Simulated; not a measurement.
# Y2Cl2O2, PBE: a self-consistent calculation at fixed positions

Program: an electronic-structure code (development build), plane waves with its own PAW datasets. The cell is a known structure type with other elements put in, at an estimated volume. It was generated, and needn't be a real material.

## Input

Lengths are in Å, energies in eV and positions fractional. Keys for the starting density, mixing and convergence are left out.

```yaml
crystal:
  lattice:
    - [4.025707, 0.0, 0.0]
    - [0.0, 4.025707, 0.0]
    - [0.0, 0.0, 6.725895]
  atoms:
    - { symbol: "Y", position: [0.25, 0.25, 0.17558] }
    - { symbol: "Y", position: [0.75, 0.75, 0.82442] }
    - { symbol: Cl, position: [0.25, 0.25, 0.62991] }
    - { symbol: Cl, position: [0.75, 0.75, 0.37009] }
    - { symbol: O, position: [0.75, 0.25, 0.0] }
    - { symbol: O, position: [0.25, 0.75, 0.0] }
kpoints:
  mp_grid: { grid: [5, 5, 3], shift: [0.5, 0.5, 0.0] }
magnetization:
  spin_polarized: false
scf:
  occupations: { method: methfessel_paxton, width: 0.1405 }
  lower_state_search: "off"
hamiltonian:
  pseudopotentials: { kind: paw }
  xc: pbe
basis:
  ecutwfc: 420
```

## Result

- Free energy: -11004.4182 eV per cell, -1834.0697 eV per atom (its zero depends on the PAW datasets)
- Energy extrapolated to zero smearing: -11004.4182 eV per cell
- Valence electrons: 48
- k-points at the start of the run: 12
- Spin: not polarised

Electrons near each atom are the smooth valence density's integral over a sphere (radii in Å: Y 1.40, Cl 1.28, O 0.95). The spheres may overlap, only waves up to 11 Å⁻¹ are summed, and the values aren't ionic charges.

| Atom | Electrons |
|---|---|
| Y 1 | 8.78 |
| Y 2 | 8.78 |
| Cl 3 | 6.24 |
| Cl 4 | 6.24 |
| O 5 | 5.69 |
| O 6 | 5.69 |

Long-wave Fourier components of the smooth valence density, as its integral over the cell times exp(-iG·r), in electrons:

| h k l | d, Å | Re | Im |
|---|---|---|---|
| 0 0 1 | 6.726 | 11.4 | 0.00 |
| 0 1 1 | 3.454 | -4.58 | 0.00 |
| 0 1 -1 | 3.454 | 4.58 | 0.00 |
| 1 0 1 | 3.454 | -4.58 | 0.00 |
| 1 0 -1 | 3.454 | 4.58 | 0.00 |
| 0 0 2 | 3.363 | 2.44 | 0.00 |
| 1 1 0 | 2.847 | -7.54 | 0.00 |
| 1 -1 0 | 2.847 | 7.54 | 0.00 |
| 1 1 1 | 2.622 | 8.16 | 0.00 |
| 1 1 -1 | 2.622 | 8.16 | 0.00 |
| 1 -1 1 | 2.622 | -8.16 | 0.00 |
| 1 -1 -1 | 2.622 | -8.16 | 0.00 |
| 0 1 2 | 2.581 | -12.6 | 0.00 |
| 0 1 -2 | 2.581 | 12.6 | 0.00 |

This state isn't known to be the ground state.
